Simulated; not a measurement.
# Nb4Hf5Ga6, PBE: a self-consistent calculation at fixed positions

Program: an electronic-structure code (development build), plane waves with its own PAW datasets. The cell is a crystal's, with a point defect. It was generated, and needn't be a real material.

## Input

Lengths are in Å, energies in eV and positions fractional. Keys for the starting density, mixing and convergence are left out.

```yaml
crystal:
  lattice:
    - [4.013105, 7.17539, 0.117049]
    - [-3.676131, 6.980837, 0.176861]
    - [-0.04135, 0.117311, 5.44053]
  atoms:
    - { symbol: Nb, position: [0.349633, 0.332274, 0.00357] }
    - { symbol: Nb, position: [0.663794, 0.680535, 0.511932] }
    - { symbol: Nb, position: [0.675561, 0.65504, 0.980836] }
    - { symbol: Nb, position: [0.330872, 0.338308, 0.484705] }
    - { symbol: Hf, position: [0.250405, 0.753242, 0.278012] }
    - { symbol: Hf, position: [0.24742, 0.00422, 0.728071] }
    - { symbol: Hf, position: [0.996335, 0.246313, 0.283259] }
    - { symbol: Hf, position: [0.759721, 0.253467, 0.748326] }
    - { symbol: Hf, position: [0.007334, 0.743457, 0.755863] }
    - { symbol: Ga, position: [0.614093, 0.409694, 0.250394] }
    - { symbol: Ga, position: [0.588881, 0.031439, 0.767816] }
    - { symbol: Ga, position: [0.012414, 0.618879, 0.245549] }
    - { symbol: Ga, position: [0.390628, 0.607724, 0.772018] }
    - { symbol: Ga, position: [0.380953, 0.012776, 0.254398] }
    - { symbol: Ga, position: [0.023389, 0.370852, 0.741054] }
kpoints:
  mp_grid: { grid: [3, 3, 4], shift: [0.0, 0.0, 0.5] }
magnetization:
  spin_polarized: false
scf:
  occupations: { method: fermi_dirac }
  lower_state_search: "off"
hamiltonian:
  pseudopotentials: { kind: paw }
  xc: pbe
basis:
  ecutwfc: 420
```

## Result

- Free energy: -119515.9532 eV per cell, -7967.7302 eV per atom (its zero depends on the PAW datasets)
- Energy extrapolated to zero smearing: -119515.7413 eV per cell
- Valence electrons: 260
- k-points at the start of the run: 18
- Spin: not polarised

Electrons near each atom are the smooth valence density's integral over a sphere (radii in Å: Nb 1.40, Hf 1.40, Ga 1.40). The spheres may overlap, only waves up to 11 Å⁻¹ are summed, and the values aren't ionic charges.

| Atom | Electrons |
|---|---|
| Nb 1 | 11.50 |
| Nb 2 | 11.35 |
| Nb 3 | 11.38 |
| Nb 4 | 11.47 |
| Hf 5 | 23.93 |
| Hf 6 | 24.06 |
| Hf 7 | 23.96 |
| Hf 8 | 23.86 |
| Hf 9 | 23.84 |
| Ga 10 | 12.36 |
| Ga 11 | 12.36 |
| Ga 12 | 12.29 |
| Ga 13 | 12.46 |
| Ga 14 | 12.39 |
| Ga 15 | 12.52 |

Long-wave Fourier components of the smooth valence density, as its integral over the cell times exp(-iG·r), in electrons:

| h k l | d, Å | Re | Im |
|---|---|---|---|
| 1 1 0 | 7.067 | 14.5 | -24.9 |
| 1 0 0 | 6.894 | 12.7 | -27.9 |
| 0 1 0 | 6.613 | -12.0 | -3.29 |
| 0 0 1 | 5.436 | -8.99 | 23.8 |
| 1 1 1 | 4.401 | -19.7 | 8.11 |
| 1 0 1 | 4.281 | -26.3 | 7.39 |
| 0 1 1 | 4.273 | -2.06 | 21.2 |
| 1 0 -1 | 4.257 | 13.9 | 6.60 |
| 1 1 -1 | 4.222 | 16.1 | 11.4 |
| 0 1 -1 | 4.130 | -6.13 | -16.6 |
| 2 1 0 | 4.108 | -6.19 | 1.64 |
| 1 2 0 | 3.930 | -38.8 | -18.9 |
| 1 -1 0 | 3.841 | -32.1 | -21.8 |
| 2 2 0 | 3.533 | -12.6 | -7.19 |

This state isn't known to be the ground state.
